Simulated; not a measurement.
# F6CuPd, r2SCAN with spin-orbit coupling: a self-consistent calculation at fixed positions

Program: an electronic-structure code (development build), plane waves with its own PAW datasets. The cell is a known structure type with other elements put in, then strained and with its atoms displaced. It was generated, and needn't be a real material.

## Input

Lengths are in Å, energies in eV and positions fractional. Keys for the starting density, mixing and convergence are left out.

```yaml
crystal:
  lattice:
    - [4.806493, 0.101524, -0.056494]
    - [-2.315324, 4.133662, 0.042886]
    - [-2.427282, 1.360007, 4.850386]
  atoms:
    - { symbol: F, position: [0.199988, 0.006301, 0.732379] }
    - { symbol: F, position: [0.89292, 0.350478, 0.798867] }
    - { symbol: F, position: [0.617651, 0.820433, 0.761589] }
    - { symbol: F, position: [0.75485, 0.960364, 0.189623] }
    - { symbol: F, position: [0.073607, 0.62197, 0.235183] }
    - { symbol: F, position: [0.347469, 0.260981, 0.207949] }
    - { symbol: Cu, position: [0.516099, 0.547138, 0.50652], spin: 1, spin_axis: [-0.43408, 0.24322, 0.86742] }
    - { symbol: Pd, position: [0.968707, 0.960686, 0.056577], spin: 1, spin_axis: [-0.43408, 0.24322, 0.86742] }
kpoints:
  mp_grid: { grid: [5, 5, 4], shift: [0.0, 0.5, 0.5] }
magnetization:
  noncollinear: true
  spin_orbit: true
scf:
  occupations: { method: fermi_dirac }
hamiltonian:
  pseudopotentials: { kind: paw_fr }
  xc: r2scan
basis:
  ecutwfc: 500
```

## Result

- Free energy: -18454.3113 eV per cell, -2306.7889 eV per atom (its zero depends on the PAW datasets)
- Energy extrapolated to zero smearing: -18454.2603 eV per cell
- Valence electrons: 79
- k-points at the start of the run: 100
- Spin: spinor wavefunctions
- Total spin moment of the cell: about (-0.4, 0.2, 0.8) μB

Electrons near each atom are the smooth valence density's integral over a sphere (radii in Å: F 0.96, Cu 1.40, Pd 1.40). The spheres may overlap, only waves up to 11 Å⁻¹ are summed, and the values aren't ionic charges. The spin moments are the program's own, under a smooth weight round each atom that overlaps its neighbours', so an atom can show some of a neighbour's spin and they needn't add up to the total.

| Atom | Electrons | Spin moment (x, y, z), μB |
|---|---|---|
| F 1 | 6.62 | -0.03, 0.02, 0.07 |
| F 2 | 6.76 | -0.03, 0.02, 0.06 |
| F 3 | 6.75 | -0.03, 0.02, 0.06 |
| F 4 | 7.23 | -0.02, 0.01, 0.04 |
| F 5 | 6.93 | -0.03, 0.02, 0.06 |
| F 6 | 6.76 | -0.02, 0.01, 0.04 |
| Cu 7 | 17.98 | -0.27, 0.15, 0.54 |
| Pd 8 | 20.43 | -0.04, 0.02, 0.07 |

Long-wave Fourier components of the smooth valence density, as its integral over the cell times exp(-iG·r), in electrons:

| h k l | d, Å | Re | Im |
|---|---|---|---|
| 0 0 1 | 4.816 | 3.30 | -3.72 |
| 1 0 0 | 4.053 | 1.73 | 4.59 |
| 0 1 0 | 4.009 | 4.10 | 7.81 |
| 1 -1 -1 | 3.960 | -2.06 | 5.55 |
| 1 0 -1 | 3.685 | 30.6 | 8.75 |
| 0 1 1 | 3.631 | 26.4 | -3.62 |
| 1 -1 0 | 3.525 | 26.6 | 4.75 |
| 1 -1 -2 | 2.740 | 23.2 | 14.6 |
| 1 0 1 | 2.728 | 21.2 | -1.52 |
| 0 1 -1 | 2.723 | 22.6 | -2.82 |
| 1 1 0 | 2.456 | 11.3 | 0.03 |
| 0 0 2 | 2.408 | -5.45 | -11.3 |
| 1 0 -2 | 2.407 | -7.92 | 6.63 |
| 2 -1 -1 | 2.401 | 9.29 | 4.77 |

This state isn't known to be the ground state.
